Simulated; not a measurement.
# Pr4Au2H4In2, revPBE: a self-consistent calculation at fixed positions

Program: an electronic-structure code (development build), plane waves with its own PAW datasets. The cell is a known structure type with other elements put in, at an estimated volume. It was generated, and needn't be a real material.

## Input

Lengths are in Å, energies in eV and positions fractional. Keys for the starting density, mixing and convergence are left out.

```yaml
crystal:
  lattice:
    - [0.0, 4.228217, 0.0]
    - [7.518919, -2.114108, 0.0]
    - [-1.019165, 2.114108, -7.508808]
  atoms:
    - { symbol: Pr, position: [0.13209, 0.95247, 0.68829] }
    - { symbol: Pr, position: [0.86791, 0.04753, 0.31171] }
    - { symbol: Pr, position: [0.17322, 0.61468, 0.26824] }
    - { symbol: Pr, position: [0.82678, 0.38532, 0.73176] }
    - { symbol: Au, position: [0.4117, 0.69816, 0.87476] }
    - { symbol: Au, position: [0.5883, 0.30184, 0.12524] }
    - { symbol: H, position: [0.1487, 0.2689, 0.9715] }
    - { symbol: H, position: [0.8513, 0.7311, 0.0285] }
    - { symbol: H, position: [0.5495, 0.646, 0.547] }
    - { symbol: H, position: [0.4505, 0.354, 0.453] }
    - { symbol: In, position: [0.277, 0.9241, 0.3701] }
    - { symbol: In, position: [0.723, 0.0759, 0.6299] }
kpoints:
  mp_grid: { grid: [5, 3, 3], shift: [0.5, 0.5, 0.5] }
magnetization:
  spin_polarized: false
scf:
  occupations: { method: fermi_dirac }
  lower_state_search: "off"
hamiltonian:
  pseudopotentials: { kind: paw }
  xc: revpbe
basis:
  ecutwfc: 420
```

## Result

- Free energy: -65336.1196 eV per cell, -5444.6766 eV per atom (its zero depends on the PAW datasets)
- Energy extrapolated to zero smearing: -65335.4321 eV per cell
- Valence electrons: 120
- k-points at the start of the run: 23
- Spin: not polarised

Electrons near each atom are the smooth valence density's integral over a sphere (radii in Å: Pr 1.40, Au 1.40, H 0.66, In 1.40). The spheres may overlap, only waves up to 11 Å⁻¹ are summed, and the values aren't ionic charges.

| Atom | Electrons |
|---|---|
| Pr 1 | 11.15 |
| Pr 2 | 11.15 |
| Pr 3 | 10.61 |
| Pr 4 | 10.61 |
| Au 5 | 17.76 |
| Au 6 | 17.76 |
| H 7 | 0.53 |
| H 8 | 0.53 |
| H 9 | 0.52 |
| H 10 | 0.52 |
| In 11 | 12.89 |
| In 12 | 12.89 |

Long-wave Fourier components of the smooth valence density, as its integral over the cell times exp(-iG·r), in electrons:

| h k l | d, Å | Re | Im |
|---|---|---|---|
| 0 0 1 | 7.509 | -2.40 | 0.00 |
| 0 1 0 | 7.451 | 13.1 | 0.00 |
| 0 1 -1 | 5.685 | -18.5 | 0.00 |
| 0 1 1 | 4.965 | -31.5 | 0.00 |
| 1 0 0 | 3.963 | -10.7 | 0.00 |
| 1 -1 1 | 3.963 | -10.7 | 0.00 |
| 1 0 1 | 3.890 | -22.7 | 0.00 |
| 1 -1 0 | 3.890 | -22.7 | 0.00 |
| 0 0 2 | 3.754 | -23.0 | 0.00 |
| 0 2 0 | 3.725 | 0.34 | 0.00 |
| 0 1 -2 | 3.550 | 30.2 | 0.00 |
| 0 2 -1 | 3.532 | -29.1 | 0.00 |
| 1 -1 2 | 3.215 | -10.0 | 0.00 |
| 1 0 -1 | 3.215 | -10.0 | 0.00 |

This state isn't known to be the ground state.
